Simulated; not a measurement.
# BAs, a composed functional: a self-consistent calculation at fixed positions

Program: an electronic-structure code (development build), plane waves with its own PAW datasets. The cell is strained, with displaced atoms. It was generated, and needn't be a real material.

## Input

Lengths are in Å, energies in eV and positions fractional. Keys for the starting density, mixing and convergence are left out.

```yaml
crystal:
  lattice:
    - [0.085755, 2.451775, 2.459911]
    - [2.386362, 0.107409, 2.438257]
    - [2.495187, 2.538945, -0.001415]
  atoms:
    - { symbol: B, position: [0.975803, 0.018785, 0.96514] }
    - { symbol: As, position: [0.282204, 0.173895, 0.240997] }
kpoints:
  mp_grid: { grid: [7, 7, 6], shift: [0.5, 0.5, 0.5] }
magnetization:
  spin_polarized: false
scf:
  occupations: { method: fermi_dirac }
  lower_state_search: "off"
hamiltonian:
  pseudopotentials: { kind: paw }
  xc: { exchange: pbe, correlation: lda }
basis:
  ecutwfc: 420
```

## Result

- Free energy: -5052.3448 eV per cell, -2526.1724 eV per atom (its zero depends on the PAW datasets)
- Energy extrapolated to zero smearing: -5052.3425 eV per cell
- Valence electrons: 18
- k-points at the start of the run: 147
- Spin: not polarised

Electrons near each atom are the smooth valence density's integral over a sphere (radii in Å: B 1.15, As 1.40). The spheres may overlap, only waves up to 11 Å⁻¹ are summed, and the values aren't ionic charges.

| Atom | Electrons |
|---|---|
| B 1 | 2.99 |
| As 2 | 14.53 |

Long-wave Fourier components of the smooth valence density, as its integral over the cell times exp(-iG·r), in electrons:

| h k l | d, Å | Re | Im |
|---|---|---|---|
| 0 0 1 | 2.881 | 1.93 | -9.53 |
| 1 1 1 | 2.878 | -1.86 | 9.65 |
| 1 0 0 | 2.744 | -0.62 | -9.14 |
| 0 1 0 | 2.712 | 5.50 | -8.46 |
| 1 1 0 | 2.450 | -7.40 | -2.30 |
| 1 0 1 | 2.436 | -7.67 | 1.58 |
| 0 1 1 | 2.392 | -6.43 | -4.24 |
| 1 1 2 | 1.780 | 6.08 | 2.52 |
| 2 1 1 | 1.735 | 6.22 | 0.90 |
| 1 0 -1 | 1.720 | 6.01 | -1.53 |
| 0 1 -1 | 1.720 | 5.76 | 2.41 |
| 1 2 1 | 1.703 | 4.36 | 4.39 |
| 1 -1 0 | 1.642 | 4.58 | -3.55 |
| 2 1 2 | 1.503 | 0.85 | -4.93 |

This state isn't known to be the ground state.
